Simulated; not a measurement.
# Au3Pt, PBE: a self-consistent calculation at fixed positions

Program: an electronic-structure code (development build), plane waves with its own PAW datasets. The cell is a known structure type with other elements put in, then strained and with its atoms displaced. It was generated, and needn't be a real material.

## Input

Lengths are in Å, energies in eV and positions fractional. Keys for the starting density, mixing and convergence are left out.

```yaml
crystal:
  lattice:
    - [3.765865, -0.014574, -0.000997]
    - [-0.014574, 3.755404, -0.034929]
    - [-0.000997, -0.034929, 3.683226]
  atoms:
    - { symbol: Au, position: [0.998588, 0.490438, 0.48692] }
    - { symbol: Au, position: [0.504916, 0.993172, 0.456244] }
    - { symbol: Au, position: [0.526406, 0.491328, 0.001294] }
    - { symbol: Pt, position: [0.004932, 0.000938, 0.002057] }
kpoints:
  mp_grid: { grid: [5, 5, 5], shift: [0.0, 0.5, 0.0] }
magnetization:
  spin_polarized: false
scf:
  occupations: { method: fermi_dirac }
  lower_state_search: "off"
hamiltonian:
  pseudopotentials: { kind: paw }
  xc: pbe
basis:
  ecutwfc: 420
```

## Result

- Free energy: -51966.1487 eV per cell, -12991.5372 eV per atom (its zero depends on the PAW datasets)
- Energy extrapolated to zero smearing: -51966.1168 eV per cell
- Valence electrons: 75
- k-points at the start of the run: 63
- Spin: not polarised

Electrons near each atom are the smooth valence density's integral over a sphere (radii in Å: Au 1.40, Pt 1.40). The spheres may overlap, only waves up to 11 Å⁻¹ are summed, and the values aren't ionic charges.

| Atom | Electrons |
|---|---|
| Au 1 | 18.59 |
| Au 2 | 18.63 |
| Au 3 | 18.62 |
| Pt 4 | 17.67 |

Long-wave Fourier components of the smooth valence density, as its integral over the cell times exp(-iG·r), in electrons:

| h k l | d, Å | Re | Im |
|---|---|---|---|
| 1 0 0 | 3.766 | -0.65 | 2.43 |
| 0 1 0 | 3.755 | -0.81 | -1.06 |
| 0 0 1 | 3.683 | -0.29 | -5.09 |
| 1 -1 0 | 2.669 | -1.00 | -1.22 |
| 0 1 -1 | 2.654 | -0.49 | 1.58 |
| 1 1 0 | 2.649 | -0.83 | -2.35 |
| 1 0 -1 | 2.634 | -1.10 | -0.90 |
| 1 0 1 | 2.632 | -0.89 | 2.92 |
| 0 1 1 | 2.605 | -0.37 | -2.39 |
| 1 -1 1 | 2.175 | 31.1 | -0.25 |
| 1 1 -1 | 2.164 | 31.0 | -3.18 |
| 1 -1 -1 | 2.148 | 30.2 | -5.51 |
| 1 1 1 | 2.136 | 30.2 | 2.11 |
| 2 0 0 | 1.883 | 24.3 | -2.70 |

This state isn't known to be the ground state.
